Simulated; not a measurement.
# O2F4Sn4, PBEsol: a self-consistent calculation at fixed positions

Program: an electronic-structure code (development build), plane waves with its own PAW datasets. The cell matches entry 2106752 of the Crystallography Open Database, at 1.038 times its volume per atom.

## Input

Lengths are in Å, energies in eV and positions fractional. Keys for the starting density, mixing and convergence are left out.

```yaml
crystal:
  lattice:
    - [4.706811, 4.089093, 0.0]
    - [4.706811, -4.089093, 0.0]
    - [0.706214, 0.0, -5.089442]
  atoms:
    - { symbol: O, position: [0.392, 0.392, 0.697] }
    - { symbol: O, position: [0.608, 0.608, 0.303] }
    - { symbol: F, position: [0.854, 0.496, 0.801] }
    - { symbol: F, position: [0.504, 0.146, 0.199] }
    - { symbol: F, position: [0.146, 0.504, 0.199] }
    - { symbol: F, position: [0.496, 0.854, 0.801] }
    - { symbol: Sn, position: [0.2964, 0.7036, 0.5] }
    - { symbol: Sn, position: [0.7036, 0.2964, 0.5] }
    - { symbol: Sn, position: [0.2167, 0.2167, 0.9857] }
    - { symbol: Sn, position: [0.7833, 0.7833, 0.0143] }
kpoints:
  mp_grid: { grid: [3, 3, 4], shift: [0.5, 0.5, 0.0] }
magnetization:
  spin_polarized: false
scf:
  occupations: { method: gaussian, width: 0.1665 }
  lower_state_search: "off"
hamiltonian:
  pseudopotentials: { kind: paw }
  xc: pbesol
basis:
  ecutwfc: 420
```

## Result

- Free energy: -28124.8759 eV per cell, -2812.4876 eV per atom (its zero depends on the PAW datasets)
- Energy extrapolated to zero smearing: -28124.8759 eV per cell
- Valence electrons: 96
- k-points at the start of the run: 14
- Spin: not polarised

Electrons near each atom are the smooth valence density's integral over a sphere (radii in Å: O 0.95, F 0.96, Sn 1.40). The spheres may overlap, only waves up to 11 Å⁻¹ are summed, and the values aren't ionic charges.

| Atom | Electrons |
|---|---|
| O 1 | 5.69 |
| O 2 | 5.69 |
| F 3 | 6.67 |
| F 4 | 6.67 |
| F 5 | 6.67 |
| F 6 | 6.67 |
| Sn 7 | 12.13 |
| Sn 8 | 12.13 |
| Sn 9 | 12.18 |
| Sn 10 | 12.18 |

Long-wave Fourier components of the smooth valence density, as its integral over the cell times exp(-iG·r), in electrons:

| h k l | d, Å | Re | Im |
|---|---|---|---|
| 0 1 0 | 6.148 | -15.8 | 0.00 |
| 1 0 0 | 6.148 | -15.8 | 0.00 |
| 0 0 1 | 5.089 | 4.49 | 0.00 |
| 1 1 0 | 4.662 | -10.6 | 0.00 |
| 1 0 1 | 4.108 | 9.89 | 0.00 |
| 0 1 1 | 4.108 | 9.89 | 0.00 |
| 1 -1 0 | 4.089 | -1.73 | 0.00 |
| 0 1 -1 | 3.757 | 11.6 | 0.00 |
| 1 0 -1 | 3.757 | 11.6 | 0.00 |
| 1 1 1 | 3.700 | -31.1 | 0.00 |
| 1 1 -1 | 3.224 | -46.7 | 0.00 |
| 1 -1 1 | 3.188 | 23.8 | 0.00 |
| 1 -1 -1 | 3.188 | 23.8 | 0.00 |
| 0 2 0 | 3.074 | -18.7 | 0.00 |

This state isn't known to be the ground state.
